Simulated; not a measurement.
# ScSi2, PBE: a self-consistent calculation at fixed positions

Program: an electronic-structure code (development build), plane waves with its own PAW datasets. The cell is strained, with displaced atoms. It was generated, and needn't be a real material.

## Input

Lengths are in Å, energies in eV and positions fractional. Keys for the starting density, mixing and convergence are left out.

```yaml
crystal:
  lattice:
    - [3.598745, 0.004251, -0.003228]
    - [-1.795691, 3.141086, -0.024563]
    - [-0.003419, -0.032018, 3.854878]
  atoms:
    - { symbol: Sc, position: [0.012249, 0.05972, 0.025469] }
    - { symbol: Si, position: [0.296727, 0.650184, 0.510366] }
    - { symbol: Si, position: [0.679641, 0.352775, 0.476717] }
kpoints:
  mp_grid: { grid: [6, 6, 5], shift: [0.0, 0.5, 0.0] }
magnetization:
  spin_polarized: false
scf:
  occupations: { method: fermi_dirac }
  lower_state_search: "off"
hamiltonian:
  pseudopotentials: { kind: paw }
  xc: pbe
basis:
  ecutwfc: 420
```

## Result

- Free energy: -3406.8167 eV per cell, -1135.6056 eV per atom (its zero depends on the PAW datasets)
- Energy extrapolated to zero smearing: -3406.7889 eV per cell
- Valence electrons: 19
- k-points at the start of the run: 90
- Spin: not polarised

Electrons near each atom are the smooth valence density's integral over a sphere (radii in Å: Sc 1.40, Si 1.40). The spheres may overlap, only waves up to 11 Å⁻¹ are summed, and the values aren't ionic charges.

| Atom | Electrons |
|---|---|
| Sc 1 | 9.83 |
| Si 2 | 4.40 |
| Si 3 | 4.40 |

Long-wave Fourier components of the smooth valence density, as its integral over the cell times exp(-iG·r), in electrons:

| h k l | d, Å | Re | Im |
|---|---|---|---|
| 0 0 1 | 3.854 | 3.74 | -1.40 |
| 0 1 0 | 3.143 | 4.59 | -2.46 |
| 1 0 0 | 3.126 | 5.71 | -0.59 |
| 1 -1 0 | 3.120 | 4.91 | 1.85 |
| 0 1 -1 | 2.456 | 5.90 | -1.15 |
| 1 0 -1 | 2.440 | 5.38 | 0.45 |
| 1 -1 1 | 2.433 | 5.61 | 0.77 |
| 1 -1 -1 | 2.417 | 5.23 | 2.30 |
| 1 0 1 | 2.417 | 5.37 | -1.17 |
| 0 1 1 | 2.416 | 4.93 | -2.60 |
| 0 0 2 | 1.927 | 3.68 | -1.16 |
| 1 1 0 | 1.812 | 2.91 | -1.54 |
| 1 -2 0 | 1.809 | 2.51 | 2.15 |
| 2 -1 0 | 1.799 | 3.08 | 0.71 |

This state isn't known to be the ground state.
